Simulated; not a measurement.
# InRb2Cl6Na, a composed functional: a self-consistent calculation at fixed positions

Program: an electronic-structure code (development build), plane waves with its own PAW datasets. The cell is a known structure type with other elements put in, at an estimated volume. It was generated, and needn't be a real material.

## Input

Lengths are in Å, energies in eV and positions fractional. Keys for the starting density, mixing and convergence are left out.

```yaml
crystal:
  lattice:
    - [0.0, 5.28022, 5.28022]
    - [5.28022, 0.0, 5.28022]
    - [5.28022, 5.28022, 0.0]
  atoms:
    - { symbol: In, position: [0.5, 0.5, 0.5] }
    - { symbol: Rb, position: [0.25, 0.25, 0.25] }
    - { symbol: Rb, position: [0.75, 0.75, 0.75] }
    - { symbol: Cl, position: [0.73859, 0.26141, 0.26141] }
    - { symbol: Cl, position: [0.26141, 0.73859, 0.26141] }
    - { symbol: Cl, position: [0.26141, 0.73859, 0.73859] }
    - { symbol: Cl, position: [0.73859, 0.26141, 0.73859] }
    - { symbol: Cl, position: [0.26141, 0.26141, 0.73859] }
    - { symbol: Cl, position: [0.73859, 0.73859, 0.26141] }
    - { symbol: Na, position: [0.0, 0.0, 0.0] }
kpoints:
  mp_grid: { grid: [3, 3, 3], shift: [0.0, 0.0, 0.0] }
magnetization:
  spin_polarized: false
scf:
  occupations: { method: fermi_dirac }
  lower_state_search: "off"
hamiltonian:
  pseudopotentials: { kind: paw }
  xc: { exchange: r2scan, correlation: pbesol }
basis:
  ecutwfc: 500
```

## Result

- Free energy: -20219.5639 eV per cell, -2021.9564 eV per atom (its zero depends on the PAW datasets)
- Energy extrapolated to zero smearing: -20219.5639 eV per cell
- Valence electrons: 82
- k-points at the start of the run: 4
- Spin: not polarised

Electrons near each atom are the smooth valence density's integral over a sphere (radii in Å: In 1.40, Rb 1.40, Cl 1.28, Na 1.40). The spheres may overlap, only waves up to 11 Å⁻¹ are summed, and the values aren't ionic charges.

| Atom | Electrons |
|---|---|
| In 1 | 11.31 |
| Rb 2 | 7.44 |
| Rb 3 | 7.44 |
| Cl 4 | 6.27 |
| Cl 5 | 6.27 |
| Cl 6 | 6.27 |
| Cl 7 | 6.27 |
| Cl 8 | 6.27 |
| Cl 9 | 6.27 |
| Na 10 | 8.25 |

Long-wave Fourier components of the smooth valence density, as its integral over the cell times exp(-iG·r), in electrons:

| h k l | d, Å | Re | Im |
|---|---|---|---|
| 0 0 1 | 6.097 | -5.44 | 0.00 |
| 0 1 0 | 6.097 | -5.44 | 0.00 |
| 1 0 0 | 6.097 | -5.44 | 0.00 |
| 1 1 1 | 6.097 | -5.44 | 0.00 |
| 0 1 1 | 5.280 | 16.4 | 0.00 |
| 1 0 1 | 5.280 | 16.4 | 0.00 |
| 1 1 0 | 5.280 | 16.4 | 0.00 |
| 0 1 -1 | 3.734 | 17.3 | 0.00 |
| 1 0 -1 | 3.734 | 17.3 | 0.00 |
| 1 1 2 | 3.734 | 17.3 | 0.00 |
| 1 2 1 | 3.734 | 17.3 | 0.00 |
| 1 -1 0 | 3.734 | 17.3 | 0.00 |
| 2 1 1 | 3.734 | 17.3 | 0.00 |
| 0 1 2 | 3.184 | -0.48 | 0.00 |

This state isn't known to be the ground state.
